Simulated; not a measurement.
# Na2PtS2, HSE06: a self-consistent calculation at fixed positions

Program: an electronic-structure code (development build), plane waves with its own PAW datasets. The cell is a known structure type with other elements put in, then strained and with its atoms displaced. It was generated, and needn't be a real material.

## Input

Lengths are in Å, energies in eV and positions fractional. Keys for the starting density, mixing and convergence are left out.

```yaml
crystal:
  lattice:
    - [-0.05479, 0.028972, 3.276592]
    - [4.138088, -3.285218, 1.538225]
    - [4.012924, 3.047058, -1.68123]
  atoms:
    - { symbol: Na, position: [0.490337, 0.697109, 0.658531] }
    - { symbol: Na, position: [0.485735, 0.350484, 0.311539] }
    - { symbol: Pt, position: [0.007792, 0.008417, 0.010912] }
    - { symbol: S, position: [0.730037, 0.774346, 0.239276] }
    - { symbol: S, position: [0.303983, 0.197149, 0.799077] }
kpoints:
  mp_grid: { grid: [2, 1, 1], shift: [0, 0, 0] }
magnetization:
  spin_polarized: false
scf:
  occupations: { method: fermi_dirac, width: 0.084 }
hamiltonian:
  pseudopotentials: { kind: paw }
  xc: hse06
basis:
  ecutwfc: 420
```

## Result

The hybrid ran on the mesh above. Its free energy and density were then corrected to a 6×4×4 mesh, by adding the change that a PBE run showed between the two meshes.

- Free energy: -17306.2232 eV per cell, -3461.2446 eV per atom (its zero depends on the PAW datasets)
- Valence electrons: 48
- k-points at the start of the run: 2
- Spin: not polarised

Electrons near each atom are the smooth valence density's integral over a sphere (radii in Å: Na 1.40, Pt 1.40, S 1.32). The spheres may overlap, only waves up to 11 Å⁻¹ are summed, and the values aren't ionic charges.

| Atom | Electrons |
|---|---|
| Na 1 | 8.38 |
| Na 2 | 8.36 |
| Pt 3 | 18.05 |
| S 4 | 5.89 |
| S 5 | 6.22 |

Long-wave Fourier components of the smooth valence density, as the integral over the cell of the density times exp(-iG·r), in electrons:

| h k l | d, Å | Re | Im |
|---|---|---|---|
| 0 1 0 | 5.152 | 9.94 | 0.50 |
| 0 0 1 | 4.875 | 9.10 | -1.89 |
| 0 1 1 | 4.069 | 12.6 | -1.41 |
| 0 1 -1 | 3.176 | 19.3 | -4.27 |
| 1 0 -1 | 3.074 | 11.8 | 0.03 |
| 1 1 0 | 3.003 | 11.4 | -1.48 |
| 1 0 0 | 2.930 | -3.50 | -1.41 |
| 1 1 -1 | 2.892 | -3.19 | 1.76 |
| 0 2 0 | 2.576 | -0.96 | 0.49 |
| 0 2 1 | 2.548 | 21.9 | -3.99 |
| 0 1 2 | 2.445 | 20.8 | -1.19 |
| 1 -1 -1 | 2.444 | 14.5 | 1.59 |
| 0 0 2 | 2.437 | -1.22 | -1.71 |
| 1 0 -2 | 2.361 | 14.6 | -0.07 |

This state isn't known to be the ground state.
